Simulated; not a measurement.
# TeCdPt4Ge4, PBE: a self-consistent calculation at fixed positions

Program: an electronic-structure code (development build), plane waves with its own PAW datasets. The cell is a stack of two films. It was generated, and needn't be a real material.

## Input

Lengths are in Å, energies in eV and positions fractional. Keys for the starting density, mixing and convergence are left out.

```yaml
crystal:
  lattice:
    - [4.090498, -0.040738, -0.05537]
    - [-0.061896, 6.008327, -0.053316]
    - [-0.116593, -0.073891, 8.392145]
  atoms:
    - { symbol: Te, position: [0.846503, 0.721945, 0.119928] }
    - { symbol: Cd, position: [0.307707, 0.413247, 0.148762] }
    - { symbol: Pt, position: [0.262125, 0.397118, 0.481633] }
    - { symbol: Pt, position: [0.789241, 0.927425, 0.79039] }
    - { symbol: Pt, position: [0.343866, 0.538037, 0.789456] }
    - { symbol: Pt, position: [0.745077, 0.077909, 0.496293] }
    - { symbol: Ge, position: [0.254861, 0.852457, 0.563448] }
    - { symbol: Ge, position: [0.77918, 0.322557, 0.675443] }
    - { symbol: Ge, position: [0.322671, 0.169524, 0.91576] }
    - { symbol: Ge, position: [0.796905, 0.68029, 0.399492] }
kpoints:
  mp_grid: { grid: [5, 3, 2], shift: [0.0, 0.5, 0.0] }
magnetization:
  spin_polarized: false
scf:
  occupations: { method: fermi_dirac }
  lower_state_search: "off"
hamiltonian:
  pseudopotentials: { kind: paw }
  xc: pbe
basis:
  ecutwfc: 420
```

## Result

- Free energy: -82504.8131 eV per cell, -8250.4813 eV per atom (its zero depends on the PAW datasets)
- Energy extrapolated to zero smearing: -82504.7296 eV per cell
- Valence electrons: 164
- k-points at the start of the run: 16
- Spin: not polarised

Electrons near each atom are the smooth valence density's integral over a sphere (radii in Å: Te 1.40, Cd 1.40, Pt 1.40, Ge 1.40). The spheres may overlap, only waves up to 11 Å⁻¹ are summed, and the values aren't ionic charges.

| Atom | Electrons |
|---|---|
| Te 1 | 14.23 |
| Cd 2 | 18.89 |
| Pt 3 | 17.02 |
| Pt 4 | 16.96 |
| Pt 5 | 17.01 |
| Pt 6 | 17.48 |
| Ge 7 | 13.07 |
| Ge 8 | 13.74 |
| Ge 9 | 12.95 |
| Ge 10 | 13.20 |

Long-wave Fourier components of the smooth valence density, as its integral over the cell times exp(-iG·r), in electrons:

| h k l | d, Å | Re | Im |
|---|---|---|---|
| 0 0 1 | 8.389 | -20.5 | 20.7 |
| 0 1 0 | 6.007 | -14.7 | -2.89 |
| 0 1 -1 | 4.926 | -15.0 | -16.5 |
| 0 1 1 | 4.843 | 1.20 | 17.7 |
| 0 0 2 | 4.194 | 9.12 | -6.66 |
| 1 0 0 | 4.089 | -4.65 | -2.87 |
| 1 0 -1 | 3.716 | -2.90 | -6.54 |
| 1 0 1 | 3.636 | -7.85 | -19.1 |
| 0 1 -2 | 3.469 | 15.4 | -18.7 |
| 1 -1 0 | 3.413 | 28.0 | 17.7 |
| 0 1 2 | 3.410 | 12.2 | 3.66 |
| 1 1 0 | 3.348 | -10.9 | 44.4 |
| 1 -1 -1 | 3.175 | 34.1 | 7.83 |
| 1 -1 1 | 3.147 | 12.6 | -25.2 |

This state isn't known to be the ground state.
